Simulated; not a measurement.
# CsTa3O10Ca2, r2SCAN: a self-consistent calculation at fixed positions

Program: an electronic-structure code (development build), plane waves with its own PAW datasets. The cell is strained, with displaced atoms. It was generated, and needn't be a real material.

## Input

Lengths are in Å, energies in eV and positions fractional. Keys for the starting density, mixing and convergence are left out.

```yaml
crystal:
  lattice:
    - [3.86421847, -0.04040365, -0.03800723]
    - [-0.04040365, 3.88443337, 0.05500347]
    - [-0.14996627, 0.21702886, 15.1587887]
  atoms:
    - { symbol: Cs, position: [0.48125825, 0.4576558, 0.5001842] }
    - { symbol: Ta, position: [0.9817952, 0.01699038, 0.9970914] }
    - { symbol: Ta, position: [0.00793272, 0.02140172, 0.28653094] }
    - { symbol: Ta, position: [0.99878744, 0.99060818, 0.72278876] }
    - { symbol: O, position: [0.9942243, 0.48274014, 0.25039424] }
    - { symbol: O, position: [0.49046311, 0.98561272, 0.25860269] }
    - { symbol: O, position: [0.99699325, 0.50223257, 0.73703792] }
    - { symbol: O, position: [0.51095646, 0.01857926, 0.74723036] }
    - { symbol: O, position: [0.01791967, 0.99011261, 0.12724329] }
    - { symbol: O, position: [0.00889208, 0.02360705, 0.87769824] }
    - { symbol: O, position: [0.98521006, 0.00274184, 0.39166538] }
    - { symbol: O, position: [0.98127147, 0.99916823, 0.61264363] }
    - { symbol: Ca, position: [0.48076448, 0.51408495, 0.1416619] }
    - { symbol: Ca, position: [0.52136916, 0.48982533, 0.85033912] }
    - { symbol: O, position: [0.99390666, 0.52152042, 0.99563254] }
    - { symbol: O, position: [0.47494098, 0.00755888, 0.98898059] }
kpoints:
  mp_grid: { grid: [5, 5, 2], shift: [0.5, 0.0, 0.0] }
magnetization:
  spin_polarized: false
scf:
  occupations: { method: cold, width: 0.0897 }
  lower_state_search: "off"
hamiltonian:
  pseudopotentials: { kind: paw }
  xc: r2scan
total_charge: -1
basis:
  ecutwfc: 500
```

## Result

- Free energy: -44857.9227 eV per cell, -2803.6202 eV per atom (its zero depends on the PAW datasets)
- Energy extrapolated to zero smearing: -44857.9221 eV per cell
- Valence electrons: 129
- k-points at the start of the run: 26
- Spin: not polarised

Electrons near each atom are the smooth valence density's integral over a sphere (radii in Å: Cs 1.40, Ta 1.40, O 0.95, Ca 1.40). The spheres may overlap, only waves up to 11 Å⁻¹ are summed, and the values aren't ionic charges.

| Atom | Electrons |
|---|---|
| Cs 1 | 6.72 |
| Ta 2 | 12.64 |
| Ta 3 | 13.01 |
| Ta 4 | 12.79 |
| O 5 | 5.86 |
| O 6 | 5.86 |
| O 7 | 5.89 |
| O 8 | 5.89 |
| O 9 | 5.77 |
| O 10 | 5.89 |
| O 11 | 6.07 |
| O 12 | 5.94 |
| Ca 13 | 8.36 |
| Ca 14 | 8.42 |
| O 15 | 5.90 |
| O 16 | 5.90 |

Long-wave Fourier components of the smooth valence density, as its integral over the cell times exp(-iG·r), in electrons:

| h k l | d, Å | Re | Im |
|---|---|---|---|
| 0 0 1 | 15.152 | 21.1 | 1.24 |
| 0 0 2 | 7.576 | -16.2 | 1.89 |
| 0 0 3 | 5.051 | 11.9 | 0.40 |
| 0 1 0 | 3.883 | 27.6 | -3.20 |
| 1 0 0 | 3.863 | 27.6 | 0.10 |
| 0 0 4 | 3.788 | 22.5 | 2.08 |
| 0 1 1 | 3.787 | 0.82 | 0.94 |
| 1 0 -1 | 3.761 | 3.14 | -0.35 |
| 0 1 -1 | 3.736 | -0.06 | 0.47 |
| 1 0 1 | 3.726 | -2.18 | -0.71 |
| 0 1 2 | 3.495 | -2.30 | 2.33 |
| 1 0 -2 | 3.469 | -3.55 | 0.28 |
| 0 1 -2 | 3.417 | -7.40 | -2.93 |
| 1 0 2 | 3.415 | -6.24 | -0.49 |

This state isn't known to be the ground state.
